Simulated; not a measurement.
# Ir5, r2SCAN: a self-consistent calculation at fixed positions

Program: an electronic-structure code (development build), plane waves with its own PAW datasets. The cell is a crystal's, with a point defect. It was generated, and needn't be a real material.

## Input

Lengths are in Å, energies in eV and positions fractional. Keys for the starting density, mixing and convergence are left out.

```yaml
crystal:
  lattice:
    - [5.469618, -0.030017, 0.0188]
    - [-2.760804, 4.652277, -0.108928]
    - [0.015405, -0.094168, 4.201818]
  atoms:
    - { symbol: Ir, position: [0.339281, 0.65736, 0.012326] }
    - { symbol: Ir, position: [0.70729, 0.365346, 0.996353] }
    - { symbol: Ir, position: [0.488528, 0.969581, 0.501624] }
    - { symbol: Ir, position: [0.467593, 0.500919, 0.472858] }
    - { symbol: Ir, position: [0.008754, 0.507287, 0.50415] }
kpoints:
  mp_grid: { grid: [4, 4, 4], shift: [0.0, 0.5, 0.0] }
magnetization:
  spin_polarized: false
scf:
  occupations: { method: fermi_dirac }
  lower_state_search: "off"
hamiltonian:
  pseudopotentials: { kind: paw }
  xc: r2scan
basis:
  ecutwfc: 500
```

## Result

- Free energy: -59737.7785 eV per cell, -11947.5557 eV per atom (its zero depends on the PAW datasets)
- Energy extrapolated to zero smearing: -59737.6417 eV per cell
- Valence electrons: 85
- k-points at the start of the run: 32
- Spin: not polarised

Electrons near each atom are the smooth valence density's integral over a sphere (radii in Å: Ir 1.40). The spheres may overlap, only waves up to 11 Å⁻¹ are summed, and the values aren't ionic charges.

| Atom | Electrons |
|---|---|
| Ir 1 | 16.17 |
| Ir 2 | 15.88 |
| Ir 3 | 16.11 |
| Ir 4 | 16.18 |
| Ir 5 | 16.19 |

Long-wave Fourier components of the smooth valence density, as its integral over the cell times exp(-iG·r), in electrons:

| h k l | d, Å | Re | Im |
|---|---|---|---|
| 1 -1 0 | 4.733 | -26.5 | 5.53 |
| 1 0 0 | 4.688 | -23.7 | -2.87 |
| 0 1 0 | 4.634 | -29.6 | 4.41 |
| 0 0 1 | 4.199 | -12.6 | -2.40 |
| 1 -1 1 | 3.186 | 2.01 | -4.74 |
| 0 1 -1 | 3.182 | -3.04 | -3.63 |
| 1 0 -1 | 3.153 | 2.98 | 2.40 |
| 1 0 1 | 3.103 | 0.45 | 6.84 |
| 1 -1 -1 | 3.098 | -0.60 | -0.91 |
| 0 1 1 | 3.046 | -1.32 | 0.18 |
| 2 -1 0 | 2.735 | 9.21 | -7.41 |
| 1 -2 0 | 2.702 | 9.24 | 1.03 |
| 1 1 0 | 2.677 | 8.04 | -3.45 |
| 2 -2 0 | 2.366 | 13.6 | 2.43 |

This state isn't known to be the ground state.
